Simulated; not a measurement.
# Bi2Ru2F12, PBE: a self-consistent calculation at fixed positions

Program: an electronic-structure code (development build), plane waves with its own PAW datasets. The cell is a known structure type with other elements put in, at an estimated volume. It was generated, and needn't be a real material.

## Input

Lengths are in Å, energies in eV and positions fractional. Keys for the starting density, mixing and convergence are left out.

```yaml
crystal:
  lattice:
    - [2.70431535, 4.68401207, 0.0]
    - [-5.40863071, 9.36802414, 0.0]
    - [-2.70431535, 1.56133369, 4.85352171]
  atoms:
    - { symbol: Bi, position: [0.5, 0.0, 0.5] }
    - { symbol: Bi, position: [0.5, 0.5, 0.5] }
    - { symbol: Ru, position: [0.0, 0.0, 0.0] }
    - { symbol: Ru, position: [0.0, 0.5, 0.0] }
    - { symbol: F, position: [0.238, 0.0624, 0.7609] }
    - { symbol: F, position: [0.238, 0.5624, 0.7609] }
    - { symbol: F, position: [0.6372, 0.23855, 0.7609] }
    - { symbol: F, position: [0.6372, 0.73855, 0.7609] }
    - { symbol: F, position: [0.8857, 0.43815, 0.7609] }
    - { symbol: F, position: [0.8857, 0.93815, 0.7609] }
    - { symbol: F, position: [0.762, 0.4376, 0.2391] }
    - { symbol: F, position: [0.762, 0.9376, 0.2391] }
    - { symbol: F, position: [0.3628, 0.26145, 0.2391] }
    - { symbol: F, position: [0.3628, 0.76145, 0.2391] }
    - { symbol: F, position: [0.1143, 0.06185, 0.2391] }
    - { symbol: F, position: [0.1143, 0.56185, 0.2391] }
kpoints:
  mp_grid: { grid: [4, 3, 4], shift: [0.5, 0.5, 0.5] }
magnetization:
  spin_polarized: false
scf:
  occupations: { method: cold, width: 0.0373 }
hamiltonian:
  pseudopotentials: { kind: paw }
  xc: pbe
basis:
  ecutwfc: 420
```

## Result

- Free energy: -46247.4886 eV per cell, -2890.4680 eV per atom (its zero depends on the PAW datasets)
- Energy extrapolated to zero smearing: -46247.4900 eV per cell
- Valence electrons: 146
- k-points at the start of the run: 24
- Spin: not polarised

Electrons near each atom are the smooth valence density's integral over a sphere (radii in Å: Bi 1.40, Ru 1.40, F 0.96). The spheres may overlap, only waves up to 11 Å⁻¹ are summed, and the values aren't ionic charges.

| Atom | Electrons |
|---|---|
| Bi 1 | 12.77 |
| Bi 2 | 12.77 |
| Ru 3 | 15.35 |
| Ru 4 | 15.35 |
| F 5 | 6.73 |
| F 6 | 6.73 |
| F 7 | 6.73 |
| F 8 | 6.73 |
| F 9 | 6.73 |
| F 10 | 6.73 |
| F 11 | 6.73 |
| F 12 | 6.73 |
| F 13 | 6.73 |
| F 14 | 6.73 |
| F 15 | 6.73 |
| F 16 | 6.73 |

Long-wave Fourier components of the smooth valence density, as its integral over the cell times exp(-iG·r), in electrons:

| h k l | d, Å | Re | Im |
|---|---|---|---|
| 0 0 1 | 4.854 | 8.61 | 0.00 |
| 1 2 0 | 4.459 | 7.83 | 0.00 |
| 0 2 1 | 4.459 | 7.83 | 0.00 |
| 1 0 0 | 4.459 | 7.83 | 0.00 |
| 0 2 0 | 3.939 | 52.9 | 0.00 |
| 1 0 -1 | 3.939 | 52.9 | 0.00 |
| 1 2 1 | 3.939 | 52.9 | 0.00 |
| 1 2 -1 | 2.874 | 24.6 | 0.00 |
| 1 0 1 | 2.874 | 24.6 | 0.00 |
| 0 2 2 | 2.874 | 24.6 | 0.00 |
| 1 4 1 | 2.704 | 2.68 | 0.00 |
| 2 2 0 | 2.704 | 2.68 | 0.00 |
| 1 -2 -1 | 2.704 | 2.68 | 0.00 |
| 0 2 -1 | 2.473 | 0.77 | 0.00 |

This state isn't known to be the ground state.
